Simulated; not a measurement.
# Nb4Ni4Sb4, PBEsol with spin-orbit coupling: a self-consistent calculation at fixed positions

Program: an electronic-structure code (development build), plane waves with its own PAW datasets. The cell is a known structure type with other elements put in, then strained and with its atoms displaced. It was generated, and needn't be a real material.

## Input

Lengths are in Å, energies in eV and positions fractional. Keys for the starting density, mixing and convergence are left out.

```yaml
crystal:
  lattice:
    - [6.89838, 0.04835, -0.071357]
    - [0.028872, 4.096338, 0.007899]
    - [-0.081603, 0.015127, 7.768791]
  atoms:
    - { symbol: Nb, position: [0.100112, 0.242751, 0.648379] }
    - { symbol: Nb, position: [0.429026, 0.6385, 0.12978] }
    - { symbol: Nb, position: [0.505832, 0.232438, 0.851756] }
    - { symbol: Nb, position: [0.991371, 0.705075, 0.296246] }
    - { symbol: Ni, position: [0.178234, 0.238604, 0.090054] }
    - { symbol: Ni, position: [0.314512, 0.680859, 0.558308] }
    - { symbol: Ni, position: [0.621465, 0.219164, 0.446708] }
    - { symbol: Ni, position: [0.803475, 0.796062, 0.996609] }
    - { symbol: Sb, position: [0.283416, 0.250926, 0.38193] }
    - { symbol: Sb, position: [0.201139, 0.82754, 0.864429] }
    - { symbol: Sb, position: [0.767389, 0.25675, 0.143413] }
    - { symbol: Sb, position: [0.67105, 0.704007, 0.605725] }
kpoints:
  mp_grid: { grid: [3, 5, 3], shift: [0.5, 0.0, 0.0] }
magnetization:
  noncollinear: true
  spin_orbit: true
scf:
  occupations: { method: methfessel_paxton, width: 0.2545 }
hamiltonian:
  pseudopotentials: { kind: paw_fr }
  xc: pbesol
basis:
  ecutwfc: 420
```

## Result

- Free energy: -66845.1676 eV per cell, -5570.4306 eV per atom (its zero depends on the PAW datasets)
- Energy extrapolated to zero smearing: -66845.1683 eV per cell
- Valence electrons: 184
- k-points at the start of the run: 23
- Spin: spinor wavefunctions, with every site's spin moment under 0.01 μB

Electrons near each atom are the smooth valence density's integral over a sphere (radii in Å: Nb 1.40, Ni 1.38, Sb 1.40). The spheres may overlap, only waves up to 11 Å⁻¹ are summed, and the values aren't ionic charges.

| Atom | Electrons |
|---|---|
| Nb 1 | 11.53 |
| Nb 2 | 11.43 |
| Nb 3 | 11.24 |
| Nb 4 | 11.23 |
| Ni 5 | 17.97 |
| Ni 6 | 18.15 |
| Ni 7 | 17.90 |
| Ni 8 | 17.86 |
| Sb 9 | 13.81 |
| Sb 10 | 13.59 |
| Sb 11 | 13.58 |
| Sb 12 | 13.29 |

Long-wave Fourier components of the smooth valence density, as its integral over the cell times exp(-iG·r), in electrons:

| h k l | d, Å | Re | Im |
|---|---|---|---|
| 0 0 1 | 7.768 | 0.74 | -10.5 |
| 1 0 0 | 6.897 | -10.7 | -14.4 |
| 1 0 -1 | 5.212 | 11.5 | 14.1 |
| 1 0 1 | 5.105 | 24.1 | 0.32 |
| 0 1 0 | 4.096 | -3.47 | -5.95 |
| 0 0 2 | 3.884 | 31.8 | -17.3 |
| 0 1 1 | 3.629 | -9.68 | 10.1 |
| 0 1 -1 | 3.617 | 31.2 | -1.23 |
| 1 1 0 | 3.544 | 0.52 | 11.4 |
| 1 -1 0 | 3.500 | 13.1 | -0.96 |
| 2 0 0 | 3.448 | -39.2 | -15.2 |
| 1 0 -2 | 3.415 | -13.6 | 13.4 |
| 1 0 2 | 3.354 | -11.6 | 1.41 |
| 1 1 -1 | 3.233 | -19.7 | -7.97 |

This state isn't known to be the ground state.
